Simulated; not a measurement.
# Sc2Si4, HSE06: a self-consistent calculation at fixed positions

Program: an electronic-structure code (development build), plane waves with its own PAW datasets. The cell is strained, with displaced atoms. It was generated, and needn't be a real material.

## Input

Lengths are in Å, energies in eV and positions fractional. Keys for the starting density, mixing and convergence are left out.

```yaml
crystal:
  lattice:
    - [5.731545, 3.16729, -0.041613]
    - [-1.840134, 3.045387, 0.079358]
    - [-0.06407, 0.060074, 3.76777]
  atoms:
    - { symbol: Sc, position: [0.991383, 0.990962, 0.977306] }
    - { symbol: Sc, position: [0.493328, 0.497077, 0.008815] }
    - { symbol: Si, position: [0.170794, 0.501976, 0.457936] }
    - { symbol: Si, position: [0.684188, 0.962978, 0.505719] }
    - { symbol: Si, position: [0.335278, 0.030729, 0.495209] }
    - { symbol: Si, position: [0.867362, 0.557294, 0.496442] }
kpoints:
  mp_grid: { grid: [2, 3, 3], shift: [0, 0, 0] }
magnetization:
  spin_polarized: false
scf:
  occupations: { method: gaussian, width: 0.0457 }
hamiltonian:
  pseudopotentials: { kind: paw }
  xc: hse06
basis:
  ecutwfc: 420
```

## Result

The hybrid ran on the mesh above. Its free energy and density were then corrected to a 3×5×5 mesh, by adding the change that a PBE run showed between the two meshes.

- Free energy: -6815.9902 eV per cell, -1135.9984 eV per atom (its zero depends on the PAW datasets)
- Valence electrons: 38
- k-points at the start of the run: 10
- Spin: not polarised

Electrons near each atom are the smooth valence density's integral over a sphere (radii in Å: Sc 1.40, Si 1.40). The spheres may overlap, only waves up to 11 Å⁻¹ are summed, and the values aren't ionic charges.

| Atom | Electrons |
|---|---|
| Sc 1 | 9.85 |
| Sc 2 | 9.71 |
| Si 3 | 4.47 |
| Si 4 | 4.19 |
| Si 5 | 4.24 |
| Si 6 | 4.49 |

Long-wave Fourier components of the smooth valence density, as its integral over the cell times exp(-iG·r), in electrons:

| h k l | d, Å | Re | Im |
|---|---|---|---|
| 1 0 0 | 6.543 | 0.76 | -0.13 |
| 0 0 1 | 3.765 | 7.60 | 0.13 |
| 0 1 0 | 3.553 | 0.04 | 1.02 |
| 1 0 -1 | 3.280 | 0.08 | -1.01 |
| 2 0 0 | 3.272 | 11.0 | 1.80 |
| 1 0 1 | 3.247 | -0.87 | 1.32 |
| 1 -1 0 | 3.174 | 11.6 | 0.10 |
| 1 1 0 | 3.073 | 9.58 | 1.77 |
| 0 1 1 | 2.643 | -0.11 | 1.21 |
| 0 1 -1 | 2.529 | 0.05 | -1.35 |
| 2 0 -1 | 2.484 | 11.5 | 0.29 |
| 1 -1 -1 | 2.482 | 11.0 | -0.38 |
| 2 0 1 | 2.455 | 11.1 | 1.33 |
| 2 -1 0 | 2.454 | -0.29 | 0.05 |

This state isn't known to be the ground state.
